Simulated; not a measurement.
# NdNi2Sn2, a composed functional: a self-consistent calculation at fixed positions

Program: an electronic-structure code (development build), plane waves with its own PAW datasets. The cell is a known structure type with other elements put in, at an estimated volume. It was generated, and needn't be a real material.

## Input

Lengths are in Å, energies in eV and positions fractional. Keys for the starting density, mixing and convergence are left out.

```yaml
crystal:
  lattice:
    - [0.0, 4.424383, 0.0]
    - [4.424383, 0.0, 0.0]
    - [2.212191, 2.212191, -5.083355]
  atoms:
    - { symbol: Nd, position: [0.0, 0.0, 0.0] }
    - { symbol: Ni, position: [0.75, 0.25, 0.5] }
    - { symbol: Ni, position: [0.25, 0.75, 0.5] }
    - { symbol: Sn, position: [0.375, 0.375, 0.25] }
    - { symbol: Sn, position: [0.625, 0.625, 0.75] }
kpoints:
  mp_grid: { grid: [5, 5, 4], shift: [0.5, 0.5, 0.5] }
magnetization:
  spin_polarized: false
scf:
  occupations: { method: fermi_dirac }
  lower_state_search: "off"
hamiltonian:
  pseudopotentials: { kind: paw }
  xc: { exchange: rpw86, correlation: pbe }
basis:
  ecutwfc: 420
```

## Result

- Free energy: -31271.7039 eV per cell, -6254.3408 eV per atom (its zero depends on the PAW datasets)
- Energy extrapolated to zero smearing: -31271.3924 eV per cell
- Valence electrons: 78
- k-points at the start of the run: 30
- Spin: not polarised

Electrons near each atom are the smooth valence density's integral over a sphere (radii in Å: Nd 1.40, Ni 1.38, Sn 1.40). The spheres may overlap, only waves up to 11 Å⁻¹ are summed, and the values aren't ionic charges.

| Atom | Electrons |
|---|---|
| Nd 1 | 11.47 |
| Ni 2 | 17.69 |
| Ni 3 | 17.69 |
| Sn 4 | 12.59 |
| Sn 5 | 12.59 |

Long-wave Fourier components of the smooth valence density, as its integral over the cell times exp(-iG·r), in electrons:

| h k l | d, Å | Re | Im |
|---|---|---|---|
| 0 0 1 | 5.083 | -22.1 | 0.00 |
| 0 1 0 | 4.057 | -5.47 | 0.00 |
| 1 0 0 | 4.057 | -5.47 | 0.00 |
| 0 1 1 | 4.057 | -5.47 | 0.00 |
| 1 0 1 | 4.057 | -5.47 | 0.00 |
| 1 1 1 | 3.128 | -4.13 | 0.00 |
| 1 -1 0 | 3.128 | -4.13 | 0.00 |
| 0 1 2 | 2.690 | 16.0 | 0.00 |
| 0 1 -1 | 2.690 | 16.0 | 0.00 |
| 1 0 2 | 2.690 | 16.0 | 0.00 |
| 1 0 -1 | 2.690 | 16.0 | 0.00 |
| 1 1 0 | 2.664 | 31.1 | 0.00 |
| 1 1 2 | 2.664 | 31.1 | 0.00 |
| 1 -1 1 | 2.664 | 31.1 | 0.00 |

This state isn't known to be the ground state.
